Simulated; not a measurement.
# CdCrF6, r2SCAN: a self-consistent calculation at fixed positions

Program: an electronic-structure code (development build), plane waves with its own PAW datasets. The cell matches entry 1525283 of the Crystallography Open Database, at 0.976 times its volume per atom.

## Input

Lengths are in Å, energies in eV and positions fractional. Keys for the starting density, mixing and convergence are left out.

```yaml
crystal:
  lattice:
    - [2.549663, 4.416146, 0.0]
    - [-2.549663, 4.416146, 0.0]
    - [0.0, -2.944097, 4.654544]
  atoms:
    - { symbol: Cd, position: [0.5, 0.5, 0.5] }
    - { symbol: Cr, position: [0.0, 0.0, 0.0] }
    - { symbol: F, position: [0.22, 0.63, 0.775] }
    - { symbol: F, position: [0.925, 0.22, 0.775] }
    - { symbol: F, position: [0.63, 0.925, 0.775] }
    - { symbol: F, position: [0.78, 0.37, 0.225] }
    - { symbol: F, position: [0.075, 0.78, 0.225] }
    - { symbol: F, position: [0.37, 0.075, 0.225] }
kpoints:
  mp_grid: { grid: [4, 4, 4], shift: [0.0, 0.0, 0.5] }
magnetization:
  spin_polarized: false
scf:
  occupations: { method: fermi_dirac }
  lower_state_search: "off"
hamiltonian:
  pseudopotentials: { kind: paw }
  xc: r2scan
basis:
  ecutwfc: 500
```

## Result

- Free energy: -16511.8261 eV per cell, -2063.9783 eV per atom (its zero depends on the PAW datasets)
- Energy extrapolated to zero smearing: -16511.6451 eV per cell
- Valence electrons: 76
- k-points at the start of the run: 12
- Spin: not polarised

Electrons near each atom are the smooth valence density's integral over a sphere (radii in Å: Cd 1.40, Cr 1.40, F 0.96). The spheres may overlap, only waves up to 11 Å⁻¹ are summed, and the values aren't ionic charges.

| Atom | Electrons |
|---|---|
| Cd 1 | 18.59 |
| Cr 2 | 15.10 |
| F 3 | 6.74 |
| F 4 | 6.74 |
| F 5 | 6.74 |
| F 6 | 6.74 |
| F 7 | 6.74 |
| F 8 | 6.74 |

Long-wave Fourier components of the smooth valence density, as its integral over the cell times exp(-iG·r), in electrons:

| h k l | d, Å | Re | Im |
|---|---|---|---|
| 0 0 1 | 4.654 | 0.78 | 0.00 |
| 0 1 0 | 4.211 | -0.17 | 0.00 |
| 1 0 0 | 4.211 | -0.17 | 0.00 |
| 1 1 -1 | 4.211 | -0.17 | 0.00 |
| 0 1 -1 | 3.732 | 28.4 | 0.00 |
| 1 0 -1 | 3.732 | 28.4 | 0.00 |
| 1 1 0 | 3.732 | 28.4 | 0.00 |
| 0 1 1 | 2.739 | 19.8 | 0.00 |
| 1 0 1 | 2.739 | 19.8 | 0.00 |
| 1 1 -2 | 2.739 | 19.8 | 0.00 |
| 1 -1 0 | 2.550 | 6.25 | 0.00 |
| 1 2 -1 | 2.550 | 6.25 | 0.00 |
| 2 1 -1 | 2.550 | 6.25 | 0.00 |
| 0 1 -2 | 2.360 | -6.51 | 0.00 |

This state isn't known to be the ground state.
